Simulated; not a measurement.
# B8Tb4, PBE: a self-consistent calculation at fixed positions

Program: an electronic-structure code (development build), plane waves with its own PAW datasets. The cell is strained, with displaced atoms. It was generated, and needn't be a real material.

## Input

Lengths are in Å, energies in eV and positions fractional. Keys for the starting density, mixing and convergence are left out.

```yaml
crystal:
  lattice:
    - [4.668605, 2.728931, 0.01759]
    - [-3.288415, 5.762723, -0.145414]
    - [0.053263, -0.068293, 3.854808]
  atoms:
    - { symbol: B, position: [0.144787, 0.267786, 0.501887] }
    - { symbol: B, position: [0.161284, 0.757773, 0.534337] }
    - { symbol: B, position: [0.673152, 0.999974, 0.509261] }
    - { symbol: B, position: [0.654041, 0.510104, 0.491039] }
    - { symbol: B, position: [0.305286, 0.982185, 0.506625] }
    - { symbol: B, position: [0.341404, 0.477988, 0.500655] }
    - { symbol: B, position: [0.812812, 0.258001, 0.447045] }
    - { symbol: B, position: [0.870779, 0.78805, 0.483268] }
    - { symbol: Tb, position: [0.004959, 0.99875, 0.068365] }
    - { symbol: Tb, position: [0.014094, 0.514522, 0.980893] }
    - { symbol: Tb, position: [0.507366, 0.254011, 0.983625] }
    - { symbol: Tb, position: [0.503644, 0.722846, 0.990452] }
kpoints:
  mp_grid: { grid: [4, 3, 5], shift: [0.5, 0.5, 0.5] }
magnetization:
  spin_polarized: false
scf:
  occupations: { method: fermi_dirac }
  lower_state_search: "off"
hamiltonian:
  pseudopotentials: { kind: paw }
  xc: pbe
basis:
  ecutwfc: 420
```

## Result

- Free energy: -41005.4871 eV per cell, -3417.1239 eV per atom (its zero depends on the PAW datasets)
- Energy extrapolated to zero smearing: -41004.2086 eV per cell
- Valence electrons: 100
- k-points at the start of the run: 30
- Spin: not polarised

Electrons near each atom are the smooth valence density's integral over a sphere (radii in Å: B 1.15, Tb 1.40). The spheres may overlap, only waves up to 11 Å⁻¹ are summed, and the values aren't ionic charges.

| Atom | Electrons |
|---|---|
| B 1 | 3.03 |
| B 2 | 3.34 |
| B 3 | 2.99 |
| B 4 | 3.06 |
| B 5 | 2.99 |
| B 6 | 3.17 |
| B 7 | 3.07 |
| B 8 | 3.26 |
| Tb 9 | 17.36 |
| Tb 10 | 17.21 |
| Tb 11 | 17.19 |
| Tb 12 | 17.19 |

Long-wave Fourier components of the smooth valence density, as the integral over the cell of the density times exp(-iG·r), in electrons:

| h k l | d, Å | Re | Im |
|---|---|---|---|
| 0 1 0 | 6.630 | -2.89 | 1.48 |
| 1 0 0 | 5.407 | 0.70 | -0.95 |
| 1 1 0 | 4.212 | 4.76 | 3.11 |
| 1 -1 0 | 4.169 | 2.87 | -1.04 |
| 0 0 1 | 3.852 | 38.4 | -2.18 |
| 0 1 -1 | 3.396 | -3.40 | 7.81 |
| 0 2 0 | 3.315 | 0.66 | -3.48 |
| 0 1 1 | 3.268 | -3.90 | -5.67 |
| 1 0 1 | 3.147 | -0.69 | -6.13 |
| 1 0 -1 | 3.127 | -2.46 | 5.30 |
| 1 -1 1 | 2.877 | 1.07 | -6.47 |
| 1 1 -1 | 2.876 | 2.03 | 7.33 |
| 1 2 0 | 2.840 | 38.7 | -0.15 |
| 1 -2 0 | 2.813 | 37.6 | -3.85 |

This state isn't known to be the ground state. Spin polarisation was switched off, and a magnetic state may lie much lower.
